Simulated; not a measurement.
# CuPrF2, a composed functional: a self-consistent calculation at fixed positions

Program: an electronic-structure code (development build), plane waves with its own PAW datasets. The cell is a known structure type with other elements put in, at an estimated volume. It was generated, and needn't be a real material.

## Input

Lengths are in Å, energies in eV and positions fractional. Keys for the starting density, mixing and convergence are left out.

```yaml
crystal:
  lattice:
    - [1.984911, 3.437961, 0.0]
    - [-1.984911, 3.437961, 0.0]
    - [0.0, -2.291974, 6.030604]
  atoms:
    - { symbol: Cu, position: [0.0, 0.0, 0.0] }
    - { symbol: Pr, position: [0.5, 0.5, 0.5] }
    - { symbol: F, position: [0.108, 0.108, 0.324] }
    - { symbol: F, position: [0.892, 0.892, 0.676] }
kpoints:
  mp_grid: { grid: [3, 3, 2], shift: [0, 0, 0] }
magnetization:
  spin_polarized: false
scf:
  occupations: { method: gaussian, width: 0.0673 }
hamiltonian:
  pseudopotentials: { kind: paw }
  xc:
    exchange: pbe
    correlation: pbe
    exx: { coeff: 0.494, omega: 0.235 }
basis:
  ecutwfc: 420
```

## Result

The hybrid ran on the mesh above. Its free energy and density were then corrected to a 5×5×3 mesh, by adding the change that a PBE run showed between the two meshes.

- Free energy: -15180.5202 eV per cell, -3795.1301 eV per atom (its zero depends on the PAW datasets)
- Valence electrons: 46
- k-points at the start of the run: 8
- Spin: not polarised

Electrons near each atom are the smooth valence density's integral over a sphere (radii in Å: Cu 1.40, Pr 1.40, F 0.96). The spheres may overlap, only waves up to 11 Å⁻¹ are summed, and the values aren't ionic charges.

| Atom | Electrons |
|---|---|
| Cu 1 | 18.42 |
| Pr 2 | 10.15 |
| F 3 | 6.81 |
| F 4 | 6.81 |

Long-wave Fourier components of the smooth valence density, as its integral over the cell times exp(-iG·r), in electrons:

| h k l | d, Å | Re | Im |
|---|---|---|---|
| 0 0 1 | 6.031 | 2.02 | 0.00 |
| 0 1 0 | 3.377 | 17.9 | 0.00 |
| 1 0 0 | 3.377 | 17.9 | 0.00 |
| 1 1 -1 | 3.377 | 17.9 | 0.00 |
| 0 1 -1 | 3.214 | 23.5 | 0.00 |
| 1 0 -1 | 3.214 | 23.5 | 0.00 |
| 1 1 0 | 3.214 | 23.4 | 0.00 |
| 0 0 2 | 3.015 | 13.8 | 0.00 |
| 1 1 -2 | 2.737 | 9.36 | 0.00 |
| 0 1 1 | 2.737 | 9.38 | 0.00 |
| 1 0 1 | 2.737 | 9.38 | 0.00 |
| 0 1 -2 | 2.492 | -0.26 | 0.00 |
| 1 0 -2 | 2.492 | -0.26 | 0.00 |
| 1 1 1 | 2.492 | -0.25 | 0.00 |

A later search on this cell and these settings reached a lower state, so the state above isn't the ground state.
